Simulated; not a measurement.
# Pr4Sn2Zn10, r2SCAN: a self-consistent calculation at fixed positions

Program: an electronic-structure code (development build), plane waves with its own PAW datasets. The cell is strained, with displaced atoms. It was generated, and needn't be a real material.

## Input

Lengths are in Å, energies in eV and positions fractional. Keys for the starting density, mixing and convergence are left out.

```yaml
crystal:
  lattice:
    - [4.360739, 0.073023, -0.034663]
    - [2.045243, -8.204486, 0.095009]
    - [0.070282, 0.123093, -8.843796]
  atoms:
    - { symbol: Pr, position: [0.796096, 0.406507, 0.743412] }
    - { symbol: Pr, position: [0.212502, 0.593695, 0.25428] }
    - { symbol: Pr, position: [0.045998, 0.997128, 0.997451] }
    - { symbol: Pr, position: [0.999521, 0.994543, 0.510516] }
    - { symbol: Sn, position: [0.456465, 0.114148, 0.751167] }
    - { symbol: Sn, position: [0.550438, 0.889769, 0.249338] }
    - { symbol: Zn, position: [0.178454, 0.631883, 0.889478] }
    - { symbol: Zn, position: [0.796765, 0.374816, 0.391376] }
    - { symbol: Zn, position: [0.812039, 0.373763, 0.109395] }
    - { symbol: Zn, position: [0.178266, 0.636745, 0.616624] }
    - { symbol: Zn, position: [0.332634, 0.30692, 0.9813] }
    - { symbol: Zn, position: [0.638514, 0.683544, 0.481112] }
    - { symbol: Zn, position: [0.663462, 0.684854, 0.01587] }
    - { symbol: Zn, position: [0.34607, 0.311777, 0.514541] }
    - { symbol: Zn, position: [0.606804, 0.791604, 0.742021] }
    - { symbol: Zn, position: [0.384263, 0.204054, 0.243359] }
kpoints:
  mp_grid: { grid: [4, 3, 2], shift: [0.0, 0.5, 0.0] }
magnetization:
  spin_polarized: false
scf:
  occupations: { method: cold, width: 0.0279 }
hamiltonian:
  pseudopotentials: { kind: paw }
  xc: r2scan
basis:
  ecutwfc: 500
```

## Result

- Free energy: -73129.7950 eV per cell, -4570.6122 eV per atom (its zero depends on the PAW datasets)
- Energy extrapolated to zero smearing: -73129.7914 eV per cell
- Valence electrons: 200
- k-points at the start of the run: 14
- Spin: not polarised

Electrons near each atom are the smooth valence density's integral over a sphere (radii in Å: Pr 1.40, Sn 1.40, Zn 1.40). The spheres may overlap, only waves up to 11 Å⁻¹ are summed, and the values aren't ionic charges.

| Atom | Electrons |
|---|---|
| Pr 1 | 10.47 |
| Pr 2 | 10.47 |
| Pr 3 | 10.37 |
| Pr 4 | 10.36 |
| Sn 5 | 12.57 |
| Sn 6 | 12.53 |
| Zn 7 | 11.46 |
| Zn 8 | 11.46 |
| Zn 9 | 11.44 |
| Zn 10 | 11.49 |
| Zn 11 | 11.52 |
| Zn 12 | 11.53 |
| Zn 13 | 11.48 |
| Zn 14 | 11.48 |
| Zn 15 | 11.36 |
| Zn 16 | 11.33 |

Long-wave Fourier components of the smooth valence density, as its integral over the cell times exp(-iG·r), in electrons:

| h k l | d, Å | Re | Im |
|---|---|---|---|
| 0 0 1 | 8.841 | -0.47 | 1.33 |
| 0 1 0 | 8.235 | -19.0 | 0.94 |
| 0 1 -1 | 6.109 | 10.7 | -1.82 |
| 0 1 1 | 5.946 | -9.23 | -0.35 |
| 0 0 2 | 4.420 | 4.75 | -2.12 |
| 1 0 0 | 4.248 | -21.6 | -2.35 |
| 1 1 0 | 4.180 | -19.8 | -2.68 |
| 0 2 0 | 4.118 | -21.5 | -0.69 |
| 0 1 -2 | 3.939 | -11.7 | 1.01 |
| 1 0 1 | 3.862 | 7.26 | -0.74 |
| 0 1 2 | 3.851 | -11.6 | -1.95 |
| 1 0 -1 | 3.797 | -2.99 | -4.94 |
| 1 1 1 | 3.790 | -12.3 | -1.16 |
| 0 2 -1 | 3.772 | -17.6 | 0.03 |

This state isn't known to be the ground state.
